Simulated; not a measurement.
# C8Ca4, r2SCAN: a self-consistent calculation at fixed positions

Program: an electronic-structure code (development build), plane waves with its own PAW datasets. The cell is strained, with displaced atoms. It was generated, and needn't be a real material.

## Input

Lengths are in Å, energies in eV and positions fractional. Keys for the starting density, mixing and convergence are left out.

```yaml
crystal:
  lattice:
    - [4.42126971, 6.10020878, 0.05793448]
    - [4.2298806, -5.97919814, -0.04451699]
    - [0.17367045, 0.20656367, -4.01979134]
  atoms:
    - { symbol: C, position: [0.31206266, 0.05754014, 0.81908751] }
    - { symbol: C, position: [0.69331665, 0.94036009, 0.18111497] }
    - { symbol: Ca, position: [0.50986957, 0.23584219, 0.28832547] }
    - { symbol: Ca, position: [0.48760378, 0.77390626, 0.71078006] }
    - { symbol: Ca, position: [0.98098102, 0.75918305, 0.2197759] }
    - { symbol: Ca, position: [0.02015059, 0.2343998, 0.79365532] }
    - { symbol: C, position: [0.1811724, 0.93451128, 0.69714825] }
    - { symbol: C, position: [0.81197416, 0.05471899, 0.31709761] }
    - { symbol: C, position: [0.74837061, 0.43268606, 0.67105809] }
    - { symbol: C, position: [0.2455723, 0.5738078, 0.30338249] }
    - { symbol: C, position: [0.74149204, 0.56787848, 0.80226741] }
    - { symbol: C, position: [0.25034627, 0.43140551, 0.18548123] }
kpoints:
  mp_grid: { grid: [3, 3, 5], shift: [0.0, 0.0, 0.5] }
magnetization:
  spin_polarized: false
scf:
  occupations: { method: fermi_dirac, width: 0.0227 }
  lower_state_search: "off"
hamiltonian:
  pseudopotentials: { kind: paw }
  xc: r2scan
basis:
  ecutwfc: 500
```

## Result

- Free energy: -9298.7410 eV per cell, -774.8951 eV per atom (its zero depends on the PAW datasets)
- Energy extrapolated to zero smearing: -9298.7410 eV per cell
- Valence electrons: 72
- k-points at the start of the run: 23
- Spin: not polarised

Electrons near each atom are the smooth valence density's integral over a sphere (radii in Å: C 1.06, Ca 1.40). The spheres may overlap, only waves up to 11 Å⁻¹ are summed, and the values aren't ionic charges.

| Atom | Electrons |
|---|---|
| C 1 | 4.33 |
| C 2 | 4.47 |
| Ca 3 | 8.35 |
| Ca 4 | 8.34 |
| Ca 5 | 8.34 |
| Ca 6 | 8.34 |
| C 7 | 4.32 |
| C 8 | 4.46 |
| C 9 | 4.55 |
| C 10 | 4.48 |
| C 11 | 4.54 |
| C 12 | 4.50 |

Long-wave Fourier components of the smooth valence density, as its integral over the cell times exp(-iG·r), in electrons:

| h k l | d, Å | Re | Im |
|---|---|---|---|
| 1 0 0 | 7.120 | 0.03 | -0.05 |
| 0 1 0 | 6.934 | 3.70 | 0.38 |
| 1 -1 0 | 6.033 | 0.43 | -0.24 |
| 1 1 0 | 4.320 | -0.94 | 0.24 |
| 0 0 1 | 4.022 | -0.11 | -0.18 |
| 2 -1 0 | 3.686 | 7.22 | 0.78 |
| 1 -2 0 | 3.608 | 0.00 | 1.64 |
| 1 0 1 | 3.593 | 5.34 | -1.22 |
| 2 0 0 | 3.560 | 5.51 | -0.43 |
| 0 1 1 | 3.492 | 0.37 | 0.24 |
| 0 2 0 | 3.467 | -9.63 | 0.45 |
| 0 1 -1 | 3.466 | 0.37 | -1.08 |
| 1 0 -1 | 3.417 | 2.46 | -0.60 |
| 1 -1 1 | 3.413 | -1.18 | 0.89 |

This state isn't known to be the ground state.
